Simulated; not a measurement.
# Mn2W2O8, a composed functional: a self-consistent calculation at fixed positions

Program: an electronic-structure code (development build), plane waves with its own PAW datasets. The cell is a known structure type with other elements put in, at an estimated volume. It was generated, and needn't be a real material.

## Input

Lengths are in Å, energies in eV and positions fractional. Keys for the starting density, mixing and convergence are left out.

```yaml
crystal:
  lattice:
    - [4.71566656, 0.0, 0.0]
    - [0.73454087, 5.80633266, 0.0]
    - [-0.20833106, -0.11395566, 4.88782984]
  atoms:
    - { symbol: Mn, position: [0.4962, 0.6621, 0.2362] }
    - { symbol: Mn, position: [0.5038, 0.3379, 0.7638] }
    - { symbol: W, position: [0.0166, 0.1745, 0.267] }
    - { symbol: W, position: [0.9834, 0.8255, 0.733] }
    - { symbol: O, position: [0.2481, 0.3556, 0.4171] }
    - { symbol: O, position: [0.7519, 0.6444, 0.5829] }
    - { symbol: O, position: [0.2243, 0.8769, 0.4324] }
    - { symbol: O, position: [0.7757, 0.1231, 0.5676] }
    - { symbol: O, position: [0.7293, 0.3859, 0.0956] }
    - { symbol: O, position: [0.2707, 0.6141, 0.9044] }
    - { symbol: O, position: [0.7845, 0.9036, 0.0512] }
    - { symbol: O, position: [0.2155, 0.0964, 0.9488] }
kpoints:
  mp_grid: { grid: [4, 3, 4], shift: [0.5, 0.0, 0.0] }
magnetization:
  spin_polarized: false
scf:
  occupations: { method: fermi_dirac }
  lower_state_search: "off"
hamiltonian:
  pseudopotentials: { kind: paw }
  xc: { exchange: r2scan, correlation: pbesol }
basis:
  ecutwfc: 500
```

## Result

- Free energy: -33195.3900 eV per cell, -2766.2825 eV per atom (its zero depends on the PAW datasets)
- Energy extrapolated to zero smearing: -33195.2216 eV per cell
- Valence electrons: 106
- k-points at the start of the run: 24
- Spin: not polarised

Electrons near each atom are the smooth valence density's integral over a sphere (radii in Å: Mn 1.40, W 1.40, O 0.95). The spheres may overlap, only waves up to 11 Å⁻¹ are summed, and the values aren't ionic charges.

| Atom | Electrons |
|---|---|
| Mn 1 | 14.79 |
| Mn 2 | 14.79 |
| W 3 | 13.52 |
| W 4 | 13.52 |
| O 5 | 5.86 |
| O 6 | 5.86 |
| O 7 | 5.86 |
| O 8 | 5.86 |
| O 9 | 5.83 |
| O 10 | 5.83 |
| O 11 | 5.79 |
| O 12 | 5.79 |

Long-wave Fourier components of the smooth valence density, as its integral over the cell times exp(-iG·r), in electrons:

| h k l | d, Å | Re | Im |
|---|---|---|---|
| 0 1 0 | 5.805 | -1.72 | 0.00 |
| 0 0 1 | 4.888 | 0.06 | 0.00 |
| 1 0 0 | 4.675 | -2.16 | 0.00 |
| 1 1 0 | 3.885 | 23.0 | 0.00 |
| 0 1 -1 | 3.783 | -2.71 | 0.00 |
| 0 1 1 | 3.697 | -0.27 | 0.00 |
| 1 0 -1 | 3.447 | -1.68 | 0.00 |
| 1 -1 0 | 3.438 | 23.7 | 0.00 |
| 1 0 1 | 3.314 | -6.57 | 0.00 |
| 1 1 -1 | 3.115 | 33.9 | 0.00 |
| 1 1 1 | 2.972 | -28.1 | 0.00 |
| 0 2 0 | 2.902 | -14.8 | 0.00 |
| 1 -1 -1 | 2.832 | -24.8 | 0.00 |
| 1 -1 1 | 2.792 | 26.2 | 0.00 |

This state isn't known to be the ground state.
